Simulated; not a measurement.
# NiCr, PBE: a self-consistent calculation at fixed positions

Program: an electronic-structure code (development build), plane waves with its own PAW datasets. The cell is a known structure type with other elements put in, at an estimated volume, with no exact symmetry. It was generated, and needn't be a real material.

## Input

Lengths are in Å, energies in eV and positions fractional. Keys for the starting density, mixing and convergence are left out.

```yaml
crystal:
  lattice:
    - [2.56164536, 0.09386733, -0.06225703]
    - [-1.21812455, 2.26222016, 0.11980665]
    - [-0.17839694, -0.09973365, 4.13544534]
  atoms:
    - { symbol: Ni, position: [0.382505189, 0.690418313, 0.269946856], spin: 1.55, spin_axis: [-0.14102, -0.69042, 0.70953] }
    - { symbol: Cr, position: [0.664788918, 0.30255849, 0.741491831], spin: 2.32, spin_axis: [-0.56853, 0.82248, -0.01736] }
kpoints:
  mp_grid: { grid: [8, 8, 4], shift: [0.0, 0.0, 0.5] }
magnetization:
  noncollinear: true
  spin_orbit: false
scf:
  occupations: { method: fermi_dirac }
hamiltonian:
  pseudopotentials: { kind: paw }
  xc: pbe
basis:
  ecutwfc: 420
```

## Result

The moments were held by a constraint that the input above leaves out: spin_locking {"lock_directions": true}.

- Free energy: -9217.0457 eV per cell, -4608.5229 eV per atom (its zero depends on the PAW datasets)
- Energy extrapolated to zero smearing: -9216.9987 eV per cell
- Valence electrons: 32
- k-points at the start of the run: 128
- Spin: spinor wavefunctions, with every site's spin moment under 0.01 μB

Electrons near each atom are the smooth valence density's integral over a sphere (radii in Å: Ni 1.38, Cr 1.40). The spheres may overlap, only waves up to 11 Å⁻¹ are summed, and the values aren't ionic charges.

| Atom | Electrons |
|---|---|
| Ni 1 | 17.87 |
| Cr 2 | 13.65 |

Long-wave Fourier components of the smooth valence density, as its integral over the cell times exp(-iG·r), in electrons:

| h k l | d, Å | Re | Im |
|---|---|---|---|
| 0 0 1 | 4.130 | -2.53 | -4.12 |
| 0 1 0 | 2.307 | -6.70 | 3.69 |
| 1 0 0 | 2.297 | -12.4 | -1.34 |
| 1 -1 0 | 2.176 | -8.56 | 5.01 |
| 0 0 2 | 2.065 | -17.1 | 1.94 |
| 1 0 -1 | 2.054 | 14.1 | -3.80 |
| 0 1 1 | 2.029 | 16.6 | 0.79 |
| 0 1 -1 | 1.999 | -15.2 | -2.55 |
| 1 -1 -1 | 1.981 | -13.8 | -0.43 |
| 1 0 1 | 1.963 | -11.2 | 4.83 |
| 1 -1 1 | 1.874 | 14.4 | -1.34 |
| 1 0 -2 | 1.578 | 6.56 | 2.49 |
| 0 1 2 | 1.552 | 2.07 | -3.43 |
| 1 -1 -2 | 1.551 | 8.12 | -3.39 |
